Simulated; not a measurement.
# LaSi2Ru2, a composed functional: a self-consistent calculation at fixed positions

Program: an electronic-structure code (development build), plane waves with its own PAW datasets. The cell is a known structure type with other elements put in, at an estimated volume. It was generated, and needn't be a real material.

## Input

Lengths are in Å, energies in eV and positions fractional. Keys for the starting density, mixing and convergence are left out.

```yaml
crystal:
  lattice:
    - [0.0, 4.301977, 0.0]
    - [4.301977, 0.0, 0.0]
    - [2.150988, 2.150988, -5.018156]
  atoms:
    - { symbol: La, position: [0.0, 0.0, 0.0] }
    - { symbol: Si, position: [0.375, 0.375, 0.25] }
    - { symbol: Si, position: [0.625, 0.625, 0.75] }
    - { symbol: Ru, position: [0.75, 0.25, 0.5] }
    - { symbol: Ru, position: [0.25, 0.75, 0.5] }
kpoints:
  mp_grid: { grid: [3, 3, 2], shift: [0, 0, 0] }
magnetization:
  spin_polarized: false
scf:
  occupations: { method: methfessel_paxton, width: 0.1354 }
hamiltonian:
  pseudopotentials: { kind: paw }
  xc:
    exchange: pbe
    correlation: pbe
    exx: { coeff: 0.14, omega: 0.273 }
basis:
  ecutwfc: 420
```

## Result

The hybrid ran on the mesh above. Its free energy and density were then corrected to a 5×5×4 mesh, by adding the change that a PBE run showed between the two meshes.

- Free energy: -19288.2282 eV per cell, -3857.6456 eV per atom (its zero depends on the PAW datasets)
- Valence electrons: 51
- k-points at the start of the run: 8
- Spin: not polarised

Electrons near each atom are the smooth valence density's integral over a sphere (radii in Å: La 1.40, Si 1.40, Ru 1.40). The spheres may overlap, only waves up to 11 Å⁻¹ are summed, and the values aren't ionic charges.

| Atom | Electrons |
|---|---|
| La 1 | 8.17 |
| Si 2 | 3.65 |
| Si 3 | 3.65 |
| Ru 4 | 15.22 |
| Ru 5 | 15.22 |

Long-wave Fourier components of the smooth valence density, as its integral over the cell times exp(-iG·r), in electrons:

| h k l | d, Å | Re | Im |
|---|---|---|---|
| 0 0 1 | 5.018 | -19.2 | 0.00 |
| 0 1 0 | 3.954 | 3.15 | 0.00 |
| 0 1 1 | 3.954 | 3.15 | 0.00 |
| 1 0 0 | 3.954 | 3.15 | 0.00 |
| 1 0 1 | 3.954 | 3.15 | 0.00 |
| 1 1 1 | 3.042 | -13.3 | 0.00 |
| 1 -1 0 | 3.042 | -13.3 | 0.00 |
| 0 1 2 | 2.641 | 4.08 | 0.00 |
| 0 1 -1 | 2.641 | 4.08 | 0.00 |
| 1 0 2 | 2.641 | 4.08 | 0.00 |
| 1 0 -1 | 2.641 | 4.08 | 0.00 |
| 1 1 0 | 2.601 | 19.6 | 0.00 |
| 1 -1 1 | 2.601 | 19.6 | 0.00 |
| 1 -1 -1 | 2.601 | 19.6 | 0.00 |

This state isn't known to be the ground state.
